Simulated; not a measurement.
# Sb4Ti4B4, r2SCAN: a self-consistent calculation at fixed positions

Program: an electronic-structure code (development build), plane waves with its own PAW datasets. The cell is a known structure type with other elements put in, at an estimated volume. It was generated, and needn't be a real material.

## Input

Lengths are in Å, energies in eV and positions fractional. Keys for the starting density, mixing and convergence are left out.

```yaml
crystal:
  lattice:
    - [-4.962361, 0.0, 0.0]
    - [2.48118, 0.0, 8.656469]
    - [2.48118, 4.450051, 0.0]
  atoms:
    - { symbol: Sb, position: [0.54823, 0.09646, 0.25] }
    - { symbol: Sb, position: [0.70177, 0.40354, 0.25] }
    - { symbol: Sb, position: [0.45177, 0.90354, 0.75] }
    - { symbol: Sb, position: [0.29823, 0.59646, 0.75] }
    - { symbol: Ti, position: [0.99921, 0.99842, 0.25] }
    - { symbol: Ti, position: [0.25079, 0.50158, 0.25] }
    - { symbol: Ti, position: [0.00079, 0.00158, 0.75] }
    - { symbol: Ti, position: [0.74921, 0.49842, 0.75] }
    - { symbol: B, position: [0.2952, 0.25, 0.5904] }
    - { symbol: B, position: [0.9548, 0.25, 0.9096] }
    - { symbol: B, position: [0.7048, 0.75, 0.4096] }
    - { symbol: B, position: [0.0452, 0.75, 0.0904] }
kpoints:
  mp_grid: { grid: [4, 2, 4], shift: [0.0, 0.0, 0.5] }
magnetization:
  spin_polarized: false
scf:
  occupations: { method: fermi_dirac }
  lower_state_search: "off"
hamiltonian:
  pseudopotentials: { kind: paw }
  xc: r2scan
basis:
  ecutwfc: 500
```

## Result

- Free energy: -36630.9195 eV per cell, -3052.5766 eV per atom (its zero depends on the PAW datasets)
- Energy extrapolated to zero smearing: -36630.7880 eV per cell
- Valence electrons: 120
- k-points at the start of the run: 12
- Spin: not polarised

Electrons near each atom are the smooth valence density's integral over a sphere (radii in Å: Sb 1.40, Ti 1.40, B 1.15). The spheres may overlap, only waves up to 11 Å⁻¹ are summed, and the values aren't ionic charges.

| Atom | Electrons |
|---|---|
| Sb 1 | 13.46 |
| Sb 2 | 13.46 |
| Sb 3 | 13.46 |
| Sb 4 | 13.46 |
| Ti 5 | 11.31 |
| Ti 6 | 11.31 |
| Ti 7 | 11.31 |
| Ti 8 | 11.31 |
| B 9 | 2.25 |
| B 10 | 2.25 |
| B 11 | 2.25 |
| B 12 | 2.25 |

Long-wave Fourier components of the smooth valence density, as its integral over the cell times exp(-iG·r), in electrons:

| h k l | d, Å | Re | Im |
|---|---|---|---|
| 0 2 0 | 4.328 | 44.9 | 0.00 |
| 1 0 0 | 4.204 | -7.00 | 0.00 |
| 1 -1 0 | 4.204 | -7.01 | 0.00 |
| 1 0 -1 | 4.204 | -7.00 | 0.00 |
| 1 -1 -1 | 4.204 | 7.01 | 0.00 |
| 0 1 1 | 3.958 | -20.2 | 0.00 |
| 0 1 -1 | 3.958 | 20.2 | 0.00 |
| 1 1 0 | 3.466 | 17.9 | 0.00 |
| 1 1 -1 | 3.466 | -17.9 | 0.00 |
| 1 -2 0 | 3.466 | 17.9 | 0.00 |
| 1 -2 -1 | 3.466 | 17.9 | 0.00 |
| 1 2 0 | 2.705 | -5.54 | 0.00 |
| 1 2 -1 | 2.705 | -5.54 | 0.00 |
| 1 -3 0 | 2.705 | -5.54 | 0.00 |

This state isn't known to be the ground state.
